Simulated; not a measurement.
# Lu2Si2Fe, r2SCAN: a self-consistent calculation at fixed positions

Program: an electronic-structure code (development build), plane waves with its own PAW datasets. The cell is a known structure type with other elements put in, then strained and with its atoms displaced. It was generated, and needn't be a real material.

## Input

Lengths are in Å, energies in eV and positions fractional. Keys for the starting density, mixing and convergence are left out.

```yaml
crystal:
  lattice:
    - [-0.047902, -0.007994, 3.928232]
    - [4.100387, -2.805187, 1.919392]
    - [4.226887, 2.922015, -2.020153]
  atoms:
    - { symbol: Lu, position: [0.45953, 0.749458, 0.659491] }
    - { symbol: Lu, position: [0.552099, 0.286526, 0.265573] }
    - { symbol: Si, position: [0.764304, 0.689921, 0.291861] }
    - { symbol: Si, position: [0.25068, 0.295088, 0.710147] }
    - { symbol: Fe, position: [0.999811, 0.021731, 0.019974] }
kpoints:
  mp_grid: { grid: [6, 4, 4], shift: [0.0, 0.0, 0.0] }
magnetization:
  spin_polarized: false
scf:
  occupations: { method: tetrahedron }
  lower_state_search: "off"
hamiltonian:
  pseudopotentials: { kind: paw }
  xc: r2scan
basis:
  ecutwfc: 500
```

## Result

- Free energy: -35252.7297 eV per cell, -7050.5459 eV per atom (its zero depends on the PAW datasets)
- Valence electrons: 74
- k-points at the start of the run: 52
- Spin: not polarised

Electrons near each atom are the smooth valence density's integral over a sphere (radii in Å: Lu 1.40, Si 1.40, Fe 1.40). The spheres may overlap, only waves up to 11 Å⁻¹ are summed, and the values aren't ionic charges.

| Atom | Electrons |
|---|---|
| Lu 1 | 22.94 |
| Lu 2 | 23.00 |
| Si 3 | 3.63 |
| Si 4 | 3.57 |
| Fe 5 | 15.58 |

Long-wave Fourier components of the smooth valence density, as its integral over the cell times exp(-iG·r), in electrons:

| h k l | d, Å | Re | Im |
|---|---|---|---|
| 0 0 1 | 4.775 | -0.85 | -5.00 |
| 0 1 0 | 4.653 | 7.32 | -1.44 |
| 0 1 1 | 4.162 | -18.9 | -7.75 |
| 1 0 -1 | 3.585 | 10.7 | 1.31 |
| 1 1 0 | 3.519 | 23.9 | -3.93 |
| 1 1 -1 | 3.243 | -19.7 | 13.4 |
| 1 0 0 | 3.232 | -22.2 | 1.28 |
| 0 1 -1 | 2.859 | 40.2 | -11.4 |
| 1 0 -2 | 2.603 | 36.2 | -11.5 |
| 1 -1 -1 | 2.558 | 40.3 | -2.14 |
| 1 1 1 | 2.547 | 32.6 | -0.68 |
| 0 1 2 | 2.524 | 29.4 | 3.73 |
| 1 2 0 | 2.515 | 36.0 | -9.53 |
| 0 2 1 | 2.469 | 25.0 | -3.77 |

This state isn't known to be the ground state.
